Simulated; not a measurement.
# Ca4Ga4Pt4, r2SCAN with spin-orbit coupling: a self-consistent calculation at fixed positions

Program: an electronic-structure code (development build), plane waves with its own PAW datasets. The cell is strained, with displaced atoms. It was generated, and needn't be a real material.

## Input

Lengths are in Å, energies in eV and positions fractional. Keys for the starting density, mixing and convergence are left out.

```yaml
crystal:
  lattice:
    - [7.011624, -0.031632, -0.136992]
    - [-0.019501, 4.452981, -0.000619]
    - [-0.144829, -0.001062, 7.540778]
  atoms:
    - { symbol: Ca, position: [0.985918, 0.239548, 0.714651] }
    - { symbol: Ca, position: [0.518415, 0.730082, 0.187634] }
    - { symbol: Ca, position: [0.510016, 0.298409, 0.807056] }
    - { symbol: Ca, position: [0.039653, 0.785157, 0.331643] }
    - { symbol: Ga, position: [0.182098, 0.246787, 0.094635] }
    - { symbol: Ga, position: [0.337902, 0.769299, 0.591029] }
    - { symbol: Ga, position: [0.640451, 0.244386, 0.394759] }
    - { symbol: Ga, position: [0.814294, 0.720729, 0.930128] }
    - { symbol: Pt, position: [0.287473, 0.221936, 0.382769] }
    - { symbol: Pt, position: [0.249757, 0.729206, 0.896359] }
    - { symbol: Pt, position: [0.795244, 0.244437, 0.128495] }
    - { symbol: Pt, position: [0.724187, 0.758802, 0.615591] }
kpoints:
  mp_grid: { grid: [3, 4, 3], shift: [0.0, 0.0, 0.5] }
magnetization:
  noncollinear: true
  spin_orbit: true
scf:
  occupations: { method: cold, width: 0.0892 }
hamiltonian:
  pseudopotentials: { kind: paw_fr }
  xc: r2scan
basis:
  ecutwfc: 500
```

## Result

- Free energy: -72492.4573 eV per cell, -6041.0381 eV per atom (its zero depends on the PAW datasets)
- Energy extrapolated to zero smearing: -72492.4558 eV per cell
- Valence electrons: 164
- k-points at the start of the run: 19
- Spin: spinor wavefunctions, with every site's spin moment under 0.01 μB

Electrons near each atom are the smooth valence density's integral over a sphere (radii in Å: Ca 1.40, Ga 1.40, Pt 1.40). The spheres may overlap, only waves up to 11 Å⁻¹ are summed, and the values aren't ionic charges.

| Atom | Electrons |
|---|---|
| Ca 1 | 8.48 |
| Ca 2 | 8.58 |
| Ca 3 | 8.58 |
| Ca 4 | 8.60 |
| Ga 5 | 12.33 |
| Ga 6 | 12.24 |
| Ga 7 | 12.35 |
| Ga 8 | 12.19 |
| Pt 9 | 17.25 |
| Pt 10 | 17.09 |
| Pt 11 | 17.14 |
| Pt 12 | 17.05 |

Long-wave Fourier components of the smooth valence density, as the integral over the cell of the density times exp(-iG·r), in electrons:

| h k l | d, Å | Re | Im |
|---|---|---|---|
| 0 0 1 | 7.537 | 1.45 | -3.56 |
| 1 0 0 | 7.008 | -6.33 | -1.08 |
| 1 0 -1 | 5.234 | 16.4 | 2.12 |
| 1 0 1 | 5.035 | 12.9 | 0.17 |
| 0 1 0 | 4.453 | 0.82 | 0.02 |
| 0 1 -1 | 3.835 | 24.2 | 4.66 |
| 0 1 1 | 3.833 | -40.2 | -5.16 |
| 1 -1 0 | 3.773 | 2.71 | -0.19 |
| 0 0 2 | 3.768 | 3.28 | 1.10 |
| 1 1 0 | 3.743 | 2.52 | -4.97 |
| 2 0 0 | 3.504 | -41.2 | 3.02 |
| 1 -1 -1 | 3.402 | -0.38 | 7.10 |
| 1 1 -1 | 3.381 | 5.11 | -3.52 |
| 1 0 -2 | 3.374 | -18.8 | 0.45 |

This state isn't known to be the ground state.
